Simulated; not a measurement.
# Y6FeLi2, a composed functional: a self-consistent calculation at fixed positions

Program: an electronic-structure code (development build), plane waves with its own PAW datasets. The cell is a known structure type with other elements put in, at an estimated volume. It was generated, and needn't be a real material.

## Input

Lengths are in Å, energies in eV and positions fractional. Keys for the starting density, mixing and convergence are left out.

```yaml
crystal:
  lattice:
    - [7.660174, 0.0, 0.0]
    - [-3.830087, 6.63391, 0.0]
    - [0.0, 0.0, 3.93713]
  atoms:
    - { symbol: "Y", position: [0.236, 0.0, 0.0] }
    - { symbol: "Y", position: [0.764, 0.764, 0.0] }
    - { symbol: "Y", position: [0.0, 0.236, 0.0] }
    - { symbol: "Y", position: [0.597, 0.0, 0.5] }
    - { symbol: "Y", position: [0.403, 0.403, 0.5] }
    - { symbol: "Y", position: [0.0, 0.597, 0.5] }
    - { symbol: Fe, position: [0.0, 0.0, 0.5] }
    - { symbol: Li, position: [0.3333, 0.6667, 0.0] }
    - { symbol: Li, position: [0.6667, 0.3333, 0.0] }
kpoints:
  mp_grid: { grid: [3, 3, 5], shift: [0.0, 0.0, 0.0] }
magnetization:
  spin_polarized: false
scf:
  occupations: { method: fermi_dirac }
  lower_state_search: "off"
hamiltonian:
  pseudopotentials: { kind: paw }
  xc: { exchange: r2scan, correlation: pbe }
basis:
  ecutwfc: 500
```

## Result

- Free energy: -28047.5109 eV per cell, -3116.3901 eV per atom (its zero depends on the PAW datasets)
- Energy extrapolated to zero smearing: -28047.3607 eV per cell
- Valence electrons: 88
- k-points at the start of the run: 12
- Spin: not polarised

Electrons near each atom are the smooth valence density's integral over a sphere (radii in Å: Y 1.40, Fe 1.40, Li 1.40). The spheres may overlap, only waves up to 11 Å⁻¹ are summed, and the values aren't ionic charges.

| Atom | Electrons |
|---|---|
| Y 1 | 9.13 |
| Y 2 | 9.13 |
| Y 3 | 9.13 |
| Y 4 | 8.88 |
| Y 5 | 8.88 |
| Y 6 | 8.88 |
| Fe 7 | 15.98 |
| Li 8 | 2.94 |
| Li 9 | 2.94 |

Long-wave Fourier components of the smooth valence density, as its integral over the cell times exp(-iG·r), in electrons:

| h k l | d, Å | Re | Im |
|---|---|---|---|
| 0 1 0 | 6.634 | 17.2 | 0.00 |
| 1 0 0 | 6.634 | 17.2 | 0.00 |
| 1 -1 0 | 6.634 | 17.2 | 0.00 |
| 0 0 1 | 3.937 | -8.58 | 0.00 |
| 1 1 0 | 3.830 | 3.36 | 1.84 |
| 2 -1 0 | 3.830 | 3.36 | -1.84 |
| 1 -2 0 | 3.830 | 3.36 | 1.84 |
| 0 1 1 | 3.386 | -3.50 | 0.00 |
| 0 1 -1 | 3.386 | -3.50 | 0.00 |
| 1 0 1 | 3.386 | -3.50 | 0.00 |
| 1 0 -1 | 3.386 | -3.50 | 0.00 |
| 1 -1 1 | 3.386 | -3.50 | 0.00 |
| 1 -1 -1 | 3.386 | -3.50 | 0.00 |
| 0 2 0 | 3.317 | 14.3 | 0.00 |

This state isn't known to be the ground state.
